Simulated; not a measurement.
# Bi4Cu4, PBEsol: a self-consistent calculation at fixed positions

Program: an electronic-structure code (development build), plane waves with its own PAW datasets. The cell is disordered. It was generated, and needn't be a real material.

## Input

Lengths are in Å, energies in eV and positions fractional. Keys for the starting density, mixing and convergence are left out.

```yaml
crystal:
  lattice:
    - [5.737811, 0.85229, 0.570918]
    - [0.568627, 6.54578, -1.346883]
    - [-0.372143, 0.061582, 5.188932]
  atoms:
    - { symbol: Bi, position: [0.830629, 0.219686, 0.741373] }
    - { symbol: Bi, position: [0.811039, 0.937088, 0.212036] }
    - { symbol: Cu, position: [0.954221, 0.739138, 0.658715] }
    - { symbol: Cu, position: [0.622988, 0.497957, 0.232215] }
    - { symbol: Bi, position: [0.110086, 0.471578, 0.12224] }
    - { symbol: Bi, position: [0.339244, 0.366748, 0.591222] }
    - { symbol: Cu, position: [0.324074, 0.865089, 0.188242] }
    - { symbol: Cu, position: [0.30809, 0.975718, 0.719372] }
kpoints:
  mp_grid: { grid: [3, 3, 4], shift: [0.0, 0.0, 0.5] }
magnetization:
  spin_polarized: false
scf:
  occupations: { method: fermi_dirac, width: 0.147 }
  lower_state_search: "off"
hamiltonian:
  pseudopotentials: { kind: paw }
  xc: pbesol
basis:
  ecutwfc: 420
```

## Result

- Free energy: -75318.2913 eV per cell, -9414.7864 eV per atom (its zero depends on the PAW datasets)
- Energy extrapolated to zero smearing: -75318.1717 eV per cell
- Valence electrons: 136
- k-points at the start of the run: 18
- Spin: not polarised

Electrons near each atom are the smooth valence density's integral over a sphere (radii in Å: Bi 1.40, Cu 1.40). The spheres may overlap, only waves up to 11 Å⁻¹ are summed, and the values aren't ionic charges.

| Atom | Electrons |
|---|---|
| Bi 1 | 12.86 |
| Bi 2 | 12.76 |
| Cu 3 | 18.20 |
| Cu 4 | 18.23 |
| Bi 5 | 12.86 |
| Bi 6 | 12.89 |
| Cu 7 | 18.20 |
| Cu 8 | 18.19 |

Long-wave Fourier components of the smooth valence density, as the integral over the cell of the density times exp(-iG·r), in electrons:

| h k l | d, Å | Re | Im |
|---|---|---|---|
| 0 1 0 | 6.423 | 3.49 | 14.2 |
| 1 0 0 | 5.688 | 3.52 | -10.9 |
| 0 0 1 | 5.090 | -3.48 | -3.11 |
| 1 1 0 | 4.806 | 6.83 | -3.89 |
| 0 1 -1 | 4.460 | -12.2 | -15.2 |
| 1 0 1 | 3.937 | 8.55 | 18.9 |
| 1 -1 0 | 3.864 | -5.84 | -22.3 |
| 1 1 -1 | 3.668 | 14.0 | -2.53 |
| 1 0 -1 | 3.664 | -10.0 | -17.9 |
| 0 1 1 | 3.642 | 11.0 | 18.2 |
| 1 -1 1 | 3.370 | 1.21 | 6.93 |
| 1 1 1 | 3.343 | -8.31 | -24.6 |
| 0 2 0 | 3.211 | 17.7 | 31.9 |
| 1 2 0 | 3.098 | -0.53 | -22.5 |

This state isn't known to be the ground state.
